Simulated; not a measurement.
# F6TlCs3, B3LYP: a self-consistent calculation at fixed positions

Program: an electronic-structure code (development build), plane waves with its own PAW datasets. The cell matches entry 1529658 of the Crystallography Open Database, at 1.036 times its volume per atom.

## Input

Lengths are in Å, energies in eV and positions fractional. Keys for the starting density, mixing and convergence are left out.

```yaml
crystal:
  lattice:
    - [0.0, 6.869657, 0.0]
    - [6.869657, 0.0, 0.0]
    - [3.434828, 3.434828, -4.876546]
  atoms:
    - { symbol: F, position: [0.0, 0.29, 0.0] }
    - { symbol: F, position: [0.29, 0.0, 0.0] }
    - { symbol: F, position: [0.0, 0.71, 0.0] }
    - { symbol: F, position: [0.71, 0.0, 0.0] }
    - { symbol: Tl, position: [0.0, 0.0, 0.0] }
    - { symbol: F, position: [0.21, 0.21, 0.58] }
    - { symbol: F, position: [0.79, 0.79, 0.42] }
    - { symbol: Cs, position: [0.5, 0.5, 0.0] }
    - { symbol: Cs, position: [0.75, 0.25, 0.5] }
    - { symbol: Cs, position: [0.25, 0.75, 0.5] }
kpoints:
  mp_grid: { grid: [2, 2, 2], shift: [0, 0, 0] }
magnetization:
  spin_polarized: false
scf:
  occupations: { method: fermi_dirac }
hamiltonian:
  pseudopotentials: { kind: paw }
  xc: b3lyp
basis:
  ecutwfc: 420
```

## Result

The hybrid ran on the mesh above. Its free energy and density were then corrected to a 3×3×4 mesh, by adding the change that a BLYP run showed between the two meshes.

- Free energy: -33390.8869 eV per cell, -3339.0887 eV per atom (its zero depends on the PAW datasets)
- Valence electrons: 82
- k-points at the start of the run: 4
- Spin: not polarised

Electrons near each atom are the smooth valence density's integral over a sphere (radii in Å: F 0.96, Tl 1.40, Cs 1.40). The spheres may overlap, only waves up to 11 Å⁻¹ are summed, and the values aren't ionic charges.

| Atom | Electrons |
|---|---|
| F 1 | 6.78 |
| F 2 | 6.78 |
| F 3 | 6.78 |
| F 4 | 6.78 |
| Tl 5 | 11.96 |
| F 6 | 6.76 |
| F 7 | 6.76 |
| Cs 8 | 6.68 |
| Cs 9 | 6.70 |
| Cs 10 | 6.70 |

Long-wave Fourier components of the smooth valence density, as its integral over the cell times exp(-iG·r), in electrons:

| h k l | d, Å | Re | Im |
|---|---|---|---|
| 0 1 0 | 5.616 | 17.5 | 0.00 |
| 0 1 1 | 5.616 | 17.5 | 0.00 |
| 1 0 0 | 5.616 | 17.5 | 0.00 |
| 1 0 1 | 5.616 | 17.5 | 0.00 |
| 0 0 1 | 4.877 | 18.7 | 0.00 |
| 1 -1 0 | 4.858 | 10.5 | 0.00 |
| 1 1 1 | 4.858 | 10.5 | 0.00 |
| 1 1 0 | 3.442 | 2.87 | 0.00 |
| 1 1 2 | 3.442 | 2.87 | 0.00 |
| 1 -1 1 | 3.442 | 2.87 | 0.00 |
| 1 -1 -1 | 3.442 | 2.87 | 0.00 |
| 0 2 1 | 3.435 | 32.7 | 0.00 |
| 2 0 1 | 3.435 | 32.7 | 0.00 |
| 0 1 2 | 2.939 | 4.61 | 0.00 |

This state isn't known to be the ground state.
